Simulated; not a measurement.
# Cs2Se5SY2Zn2, PBE: a self-consistent calculation at fixed positions

Program: an electronic-structure code (development build), plane waves with its own PAW datasets. The cell is a crystal's, with a point defect. It was generated, and needn't be a real material.

## Input

Lengths are in Å, energies in eV and positions fractional. Keys for the starting density, mixing and convergence are left out.

```yaml
crystal:
  lattice:
    - [4.11682, -0.000426, -0.000213]
    - [2.059223, -7.866569, 0.002044]
    - [0.000563, 0.002972, -10.862716]
  atoms:
    - { symbol: Cs, position: [0.749639, 0.514942, 0.757687] }
    - { symbol: Cs, position: [0.249248, 0.480915, 0.246294] }
    - { symbol: Se, position: [0.387823, 0.240167, 0.946703] }
    - { symbol: Se, position: [0.621208, 0.75551, 0.441074] }
    - { symbol: S, position: [0.612124, 0.756361, 0.055844] }
    - { symbol: Se, position: [0.372221, 0.233127, 0.552964] }
    - { symbol: "Y", position: [0.99155, 0.996323, 0.00201] }
    - { symbol: "Y", position: [0.003403, 0.005062, 0.494675] }
    - { symbol: Se, position: [0.060247, 0.891185, 0.745962] }
    - { symbol: Se, position: [0.954563, 0.100086, 0.253322] }
    - { symbol: Zn, position: [0.450625, 0.085366, 0.750078] }
    - { symbol: Zn, position: [0.543224, 0.92122, 0.248337] }
kpoints:
  mp_grid: { grid: [5, 3, 2], shift: [0.5, 0.5, 0.0] }
magnetization:
  spin_polarized: false
scf:
  occupations: { method: fermi_dirac }
  lower_state_search: "off"
hamiltonian:
  pseudopotentials: { kind: paw }
  xc: pbe
basis:
  ecutwfc: 420
```

## Result

- Free energy: -53941.5207 eV per cell, -4495.1267 eV per atom (its zero depends on the PAW datasets)
- Energy extrapolated to zero smearing: -53941.5207 eV per cell
- Valence electrons: 150
- k-points at the start of the run: 16
- Spin: not polarised

Electrons near each atom are the smooth valence density's integral over a sphere (radii in Å: Cs 1.40, Se 1.40, S 1.32, Y 1.40, Zn 1.40). The spheres may overlap, only waves up to 11 Å⁻¹ are summed, and the values aren't ionic charges.

| Atom | Electrons |
|---|---|
| Cs 1 | 6.68 |
| Cs 2 | 6.68 |
| Se 3 | 15.10 |
| Se 4 | 15.08 |
| S 5 | 5.29 |
| Se 6 | 15.12 |
| Y 7 | 8.75 |
| Y 8 | 8.84 |
| Se 9 | 15.11 |
| Se 10 | 15.18 |
| Zn 11 | 11.32 |
| Zn 12 | 11.33 |

Long-wave Fourier components of the smooth valence density, as its integral over the cell times exp(-iG·r), in electrons:

| h k l | d, Å | Re | Im |
|---|---|---|---|
| 0 0 1 | 10.863 | -9.14 | 2.13 |
| 0 1 0 | 7.866 | 50.9 | -9.53 |
| 0 1 -1 | 6.373 | -9.93 | -7.83 |
| 0 1 1 | 6.370 | 6.30 | -8.93 |
| 0 0 2 | 5.431 | -8.44 | 6.82 |
| 0 1 -2 | 4.471 | -5.54 | -7.57 |
| 0 1 2 | 4.468 | -16.3 | -8.27 |
| 1 1 0 | 3.983 | -12.6 | 4.94 |
| 1 0 0 | 3.982 | -11.4 | -7.38 |
| 0 2 0 | 3.933 | -2.91 | -2.98 |
| 1 1 -1 | 3.740 | 19.3 | 9.47 |
| 1 0 1 | 3.739 | 18.6 | -6.56 |
| 1 1 1 | 3.739 | -6.62 | 5.53 |
| 1 0 -1 | 3.739 | -9.96 | -1.92 |

This state isn't known to be the ground state.
